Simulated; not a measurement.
# HgAs2O6, r2SCAN: a self-consistent calculation at fixed positions

Program: an electronic-structure code (development build), plane waves with its own PAW datasets. The cell is a slab in vacuum. It was generated, and needn't be a real material.

## Input

Lengths are in Å, energies in eV and positions fractional. Keys for the starting density, mixing and convergence are left out.

```yaml
crystal:
  lattice:
    - [4.898864, 0.0, 0.0]
    - [0.01622, -5.047241, 0.0]
    - [0.0, 0.0, 11.405858]
  atoms:
    - { symbol: Hg, position: [0.586338, 0.99442, 0.313941] }
    - { symbol: As, position: [0.066675, 0.493639, 0.189877] }
    - { symbol: As, position: [0.57902, 0.503828, 0.059473] }
    - { symbol: O, position: [0.960751, 0.292946, 0.310439] }
    - { symbol: O, position: [0.901695, 0.294055, 0.082037] }
    - { symbol: O, position: [0.384445, 0.296781, 0.172235] }
    - { symbol: O, position: [0.785783, 0.697689, 0.169631] }
    - { symbol: O, position: [0.19818, 0.706649, 0.312734] }
    - { symbol: O, position: [0.267585, 0.693318, 0.086977] }
kpoints:
  mp_grid: { grid: [4, 4, 1], shift: [0.5, 0.5, 0.0] }
magnetization:
  spin_polarized: false
scf:
  occupations: { method: fermi_dirac, width: 0.0811 }
  lower_state_search: "off"
hamiltonian:
  pseudopotentials: { kind: paw }
  xc: r2scan
basis:
  ecutwfc: 500
```

## Result

- Free energy: -26956.8183 eV per cell, -2995.2020 eV per atom (its zero depends on the PAW datasets)
- Energy extrapolated to zero smearing: -26956.7553 eV per cell
- Valence electrons: 86
- k-points at the start of the run: 8
- Spin: not polarised

Electrons near each atom are the smooth valence density's integral over a sphere (radii in Å: Hg 1.40, As 1.40, O 0.95). The spheres may overlap, only waves up to 11 Å⁻¹ are summed, and the values aren't ionic charges.

| Atom | Electrons |
|---|---|
| Hg 1 | 18.23 |
| As 2 | 16.55 |
| As 3 | 14.84 |
| O 4 | 5.57 |
| O 5 | 5.71 |
| O 6 | 5.72 |
| O 7 | 5.82 |
| O 8 | 5.49 |
| O 9 | 5.73 |

Long-wave Fourier components of the smooth valence density, as its integral over the cell times exp(-iG·r), in electrons:

| h k l | d, Å | Re | Im |
|---|---|---|---|
| 0 0 1 | 11.406 | 22.6 | -63.6 |
| 0 0 2 | 5.703 | -20.4 | -16.5 |
| 0 1 0 | 5.047 | -18.0 | 0.15 |
| 1 0 0 | 4.899 | -5.42 | 4.80 |
| 0 1 1 | 4.615 | -25.0 | 7.72 |
| 0 1 -1 | 4.615 | -25.2 | -8.42 |
| 1 0 1 | 4.501 | 0.77 | 1.25 |
| 1 0 -1 | 4.501 | -2.88 | 0.32 |
| 0 0 3 | 3.802 | 7.52 | -5.43 |
| 0 1 2 | 3.780 | -8.66 | 29.0 |
| 0 1 -2 | 3.780 | -7.66 | -28.8 |
| 1 0 2 | 3.716 | -9.83 | -2.74 |
| 1 0 -2 | 3.716 | -4.11 | 8.26 |
| 1 1 0 | 3.521 | -9.25 | 3.66 |

This state isn't known to be the ground state.
